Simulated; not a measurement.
# O2, a composed functional: a self-consistent calculation at fixed positions

Program: an electronic-structure code (development build), plane waves with its own PAW datasets. The system is an isolated atom, molecule or cluster in a periodic box.

## Input

Lengths are in Å, energies in eV and positions fractional. Keys for the starting density, mixing and convergence are left out.

```yaml
crystal:
  lattice:
    - [10.345437, 0.0, 0.0]
    - [0.0, 10.814837, 0.0]
    - [0.0, 0.0, 11.677782]
  atoms:
    - { symbol: O, position: [0.100433, 0.263999, 0.690681] }
    - { symbol: O, position: [0.001087, 0.223005, 0.649361] }
kpoints:
  mp_grid: { grid: [1, 1, 1], shift: [0.0, 0.0, 0.0] }
magnetization:
  spin_polarized: false
scf:
  occupations: { method: fermi_dirac }
  lower_state_search: "off"
hamiltonian:
  pseudopotentials: { kind: paw }
  xc: { exchange: { slater: 0.21, rpw86: 0.79 }, correlation: pbe }
basis:
  ecutwfc: 420
```

## Result

- Free energy: -1129.4736 eV per cell, -564.7368 eV per atom (its zero depends on the PAW datasets)
- Energy extrapolated to zero smearing: -1129.3350 eV per cell
- Valence electrons: 12
- k-points at the start of the run: 1
- Spin: not polarised

Electrons near each atom are the smooth valence density's integral over a sphere (radii in Å: O 0.95). The spheres may overlap, only waves up to 11 Å⁻¹ are summed, and the values aren't ionic charges.

| Atom | Electrons |
|---|---|
| O 1 | 5.85 |
| O 2 | 5.85 |

Long-wave Fourier components of the smooth valence density, as its integral over the cell times exp(-iG·r), in electrons:

| h k l | d, Å | Re | Im |
|---|---|---|---|
| 0 0 1 | 11.678 | -5.59 | 10.2 |
| 0 1 0 | 10.815 | 0.47 | -11.5 |
| 1 0 0 | 10.345 | 10.5 | -3.46 |
| 0 1 1 | 7.935 | 9.40 | 5.68 |
| 0 1 -1 | 7.935 | -10.2 | 5.06 |
| 1 0 1 | 7.744 | -1.87 | 10.0 |
| 1 0 -1 | 7.744 | -8.16 | -7.59 |
| 1 1 0 | 7.476 | -2.80 | -9.79 |
| 1 -1 0 | 7.476 | 3.91 | 10.4 |
| 1 1 1 | 6.296 | 9.00 | 2.05 |
| 1 1 -1 | 6.296 | -7.45 | 7.37 |
| 1 -1 1 | 6.296 | -10.4 | -1.49 |
| 1 -1 -1 | 6.296 | 7.16 | -8.35 |
| 0 0 2 | 5.839 | -5.63 | -8.86 |

This state isn't known to be the ground state.
